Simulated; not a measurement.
# Y2Ge2Ni2S7, RPBE: a self-consistent calculation at fixed positions

Program: an electronic-structure code (development build), plane waves with its own PAW datasets. The cell is a crystal's, with a point defect. It was generated, and needn't be a real material.

## Input

Lengths are in Å, energies in eV and positions fractional. Keys for the starting density, mixing and convergence are left out.

```yaml
crystal:
  lattice:
    - [6.175632, -0.007775, 0.01007]
    - [-0.008033, 6.187397, -0.00925]
    - [-2.553559, -0.008173, 7.647862]
  atoms:
    - { symbol: "Y", position: [0.235561, 0.489066, 0.562309] }
    - { symbol: "Y", position: [0.771306, 0.990354, 0.443948] }
    - { symbol: Ge, position: [0.793008, 0.534399, 0.681473] }
    - { symbol: Ge, position: [0.213942, 0.023871, 0.331004] }
    - { symbol: Ni, position: [0.263664, 0.497629, 0.068061] }
    - { symbol: Ni, position: [0.732067, 0.994196, 0.924571] }
    - { symbol: S, position: [0.575884, 0.52193, 0.833408] }
    - { symbol: S, position: [0.428092, 0.013408, 0.167976] }
    - { symbol: S, position: [0.031132, 0.753558, 0.716797] }
    - { symbol: S, position: [0.995007, 0.249943, 0.706667] }
    - { symbol: S, position: [0.019924, 0.746635, 0.299123] }
    - { symbol: S, position: [0.581447, 0.577677, 0.423926] }
    - { symbol: S, position: [0.444071, 0.071057, 0.573089] }
kpoints:
  mp_grid: { grid: [3, 3, 3], shift: [0.5, 0.0, 0.5] }
magnetization:
  spin_polarized: false
scf:
  occupations: { method: fermi_dirac }
  lower_state_search: "off"
hamiltonian:
  pseudopotentials: { kind: paw }
  xc: rpbe
basis:
  ecutwfc: 420
```

## Result

- Free energy: -34342.4016 eV per cell, -2641.7232 eV per atom (its zero depends on the PAW datasets)
- Energy extrapolated to zero smearing: -34342.1247 eV per cell
- Valence electrons: 128
- k-points at the start of the run: 14
- Spin: not polarised

Electrons near each atom are the smooth valence density's integral over a sphere (radii in Å: Y 1.40, Ge 1.40, Ni 1.38, S 1.32). The spheres may overlap, only waves up to 11 Å⁻¹ are summed, and the values aren't ionic charges.

| Atom | Electrons |
|---|---|
| Y 1 | 9.02 |
| Y 2 | 9.02 |
| Ge 3 | 14.28 |
| Ge 4 | 13.81 |
| Ni 5 | 16.75 |
| Ni 6 | 16.77 |
| S 7 | 5.53 |
| S 8 | 5.46 |
| S 9 | 5.78 |
| S 10 | 5.57 |
| S 11 | 5.61 |
| S 12 | 5.57 |
| S 13 | 5.63 |

Long-wave Fourier components of the smooth valence density, as its integral over the cell times exp(-iG·r), in electrons:

| h k l | d, Å | Re | Im |
|---|---|---|---|
| 0 0 1 | 7.652 | -7.04 | 6.64 |
| 0 1 0 | 6.187 | 0.32 | 6.54 |
| 1 0 0 | 5.861 | 1.55 | -0.85 |
| 1 0 -1 | 5.578 | 23.3 | -4.63 |
| 0 1 -1 | 4.818 | -2.72 | 15.4 |
| 0 1 1 | 4.804 | -0.17 | -17.2 |
| 1 -1 0 | 4.262 | 5.40 | 12.8 |
| 1 1 0 | 4.248 | -7.22 | 20.7 |
| 1 -1 -1 | 4.145 | 0.02 | 28.9 |
| 1 1 -1 | 4.141 | 1.21 | 27.2 |
| 1 0 1 | 4.074 | -35.5 | 4.20 |
| 0 0 2 | 3.826 | 6.62 | 0.27 |
| 1 0 -2 | 3.798 | 6.61 | 0.71 |
| 1 -1 1 | 3.409 | -5.23 | 22.0 |

This state isn't known to be the ground state.
